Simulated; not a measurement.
# F6Rb2Ir, r2SCAN: a self-consistent calculation at fixed positions

Program: an electronic-structure code (development build), plane waves with its own PAW datasets. The cell is a known structure type with other elements put in, then strained and with its atoms displaced. It was generated, and needn't be a real material.

## Input

Lengths are in Å, energies in eV and positions fractional. Keys for the starting density, mixing and convergence are left out.

```yaml
crystal:
  lattice:
    - [5.758008, -0.031039, -0.032489]
    - [-2.905884, 5.052232, -0.00774]
    - [-0.026101, -0.022249, 4.702757]
  atoms:
    - { symbol: F, position: [0.161565, 0.839324, 0.223324] }
    - { symbol: F, position: [0.161785, 0.327328, 0.223877] }
    - { symbol: F, position: [0.666178, 0.833803, 0.231023] }
    - { symbol: F, position: [0.830869, 0.159171, 0.759677] }
    - { symbol: F, position: [0.326786, 0.16536, 0.774746] }
    - { symbol: F, position: [0.838267, 0.670498, 0.784995] }
    - { symbol: Rb, position: [0.324764, 0.660575, 0.714321] }
    - { symbol: Rb, position: [0.671756, 0.332258, 0.278382] }
    - { symbol: Ir, position: [0.996179, 0.003496, 0.006279] }
kpoints:
  mp_grid: { grid: [4, 4, 4], shift: [0.0, 0.5, 0.5] }
magnetization:
  spin_polarized: false
scf:
  occupations: { method: fermi_dirac, width: 0.1235 }
  lower_state_search: "off"
hamiltonian:
  pseudopotentials: { kind: paw }
  xc: r2scan
basis:
  ecutwfc: 500
```

## Result

- Free energy: -23367.5357 eV per cell, -2596.3929 eV per atom (its zero depends on the PAW datasets)
- Energy extrapolated to zero smearing: -23367.3763 eV per cell
- Valence electrons: 77
- k-points at the start of the run: 32
- Spin: not polarised

Electrons near each atom are the smooth valence density's integral over a sphere (radii in Å: F 0.96, Rb 1.40, Ir 1.40). The spheres may overlap, only waves up to 11 Å⁻¹ are summed, and the values aren't ionic charges.

| Atom | Electrons |
|---|---|
| F 1 | 6.74 |
| F 2 | 6.76 |
| F 3 | 6.73 |
| F 4 | 6.73 |
| F 5 | 6.72 |
| F 6 | 6.74 |
| Rb 7 | 7.48 |
| Rb 8 | 7.48 |
| Ir 9 | 16.40 |

Long-wave Fourier components of the smooth valence density, as its integral over the cell times exp(-iG·r), in electrons:

| h k l | d, Å | Re | Im |
|---|---|---|---|
| 0 1 0 | 5.036 | 14.1 | -0.44 |
| 1 -1 0 | 5.022 | 13.8 | 0.66 |
| 1 0 0 | 4.975 | 14.5 | 0.29 |
| 0 0 1 | 4.702 | 16.2 | -0.56 |
| 0 1 -1 | 3.454 | 10.9 | 0.75 |
| 1 0 -1 | 3.442 | 13.9 | 0.33 |
| 1 -1 -1 | 3.441 | 11.8 | -0.26 |
| 1 -1 1 | 3.424 | 14.5 | -1.17 |
| 0 1 1 | 3.421 | 13.7 | -0.32 |
| 1 0 1 | 3.393 | 11.5 | -0.28 |
| 1 -2 0 | 2.914 | 6.70 | 0.55 |
| 1 1 0 | 2.887 | 6.54 | 0.25 |
| 2 -1 0 | 2.879 | 6.49 | -0.33 |
| 0 2 0 | 2.518 | -9.34 | -0.64 |

This state isn't known to be the ground state.
